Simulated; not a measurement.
# NaCd4As3, PBE: a self-consistent calculation at fixed positions

Program: an electronic-structure code (development build), plane waves with its own PAW datasets. The cell is strained, with displaced atoms. It was generated, and needn't be a real material.

## Input

Lengths are in Å, energies in eV and positions fractional. Keys for the starting density, mixing and convergence are left out.

```yaml
crystal:
  lattice:
    - [2.284546, 3.867871, 0.003104]
    - [-2.203171, 3.820889, 0.006312]
    - [-0.035208, -2.549218, 11.213417]
  atoms:
    - { symbol: Na, position: [0.550704, 0.4181, 0.520955] }
    - { symbol: Cd, position: [0.09276, 0.058873, 0.2826] }
    - { symbol: Cd, position: [0.951931, 0.887416, 0.702913] }
    - { symbol: Cd, position: [0.300612, 0.344271, 0.897606] }
    - { symbol: Cd, position: [0.677389, 0.686176, 0.09295] }
    - { symbol: As, position: [0.255312, 0.213772, 0.670951] }
    - { symbol: As, position: [0.807845, 0.682311, 0.34434] }
    - { symbol: As, position: [0.003704, 0.959547, 0.004805] }
kpoints:
  mp_grid: { grid: [5, 5, 2], shift: [0.5, 0.5, 0.0] }
magnetization:
  spin_polarized: false
scf:
  occupations: { method: fermi_dirac }
  lower_state_search: "off"
hamiltonian:
  pseudopotentials: { kind: paw }
  xc: pbe
basis:
  ecutwfc: 420
```

## Result

- Free energy: -49073.6958 eV per cell, -6134.2120 eV per atom (its zero depends on the PAW datasets)
- Energy extrapolated to zero smearing: -49073.6828 eV per cell
- Valence electrons: 134
- k-points at the start of the run: 26
- Spin: not polarised

Electrons near each atom are the smooth valence density's integral over a sphere (radii in Å: Na 1.40, Cd 1.40, As 1.40). The spheres may overlap, only waves up to 11 Å⁻¹ are summed, and the values aren't ionic charges.

| Atom | Electrons |
|---|---|
| Na 1 | 8.25 |
| Cd 2 | 18.79 |
| Cd 3 | 18.82 |
| Cd 4 | 18.80 |
| Cd 5 | 18.71 |
| As 6 | 14.22 |
| As 7 | 14.08 |
| As 8 | 14.10 |

Long-wave Fourier components of the smooth valence density, as its integral over the cell times exp(-iG·r), in electrons:

| h k l | d, Å | Re | Im |
|---|---|---|---|
| 0 0 1 | 11.216 | 12.8 | 1.88 |
| 0 0 2 | 5.608 | -10.2 | -3.73 |
| 1 0 0 | 3.885 | 24.6 | -3.49 |
| 1 1 -1 | 3.818 | 33.1 | 2.34 |
| 0 1 0 | 3.816 | 14.2 | 4.47 |
| 1 0 -1 | 3.810 | -22.7 | -0.15 |
| 1 1 0 | 3.749 | -6.92 | 2.11 |
| 0 1 -1 | 3.742 | -18.9 | 5.32 |
| 0 0 3 | 3.739 | 39.9 | 0.57 |
| 1 0 1 | 3.547 | 21.7 | -5.33 |
| 0 1 1 | 3.497 | 19.5 | 5.94 |
| 1 1 -2 | 3.493 | 17.1 | 9.15 |
| 1 0 -2 | 3.382 | -35.8 | 5.37 |
| 1 1 1 | 3.341 | -38.7 | 0.58 |

This state isn't known to be the ground state.
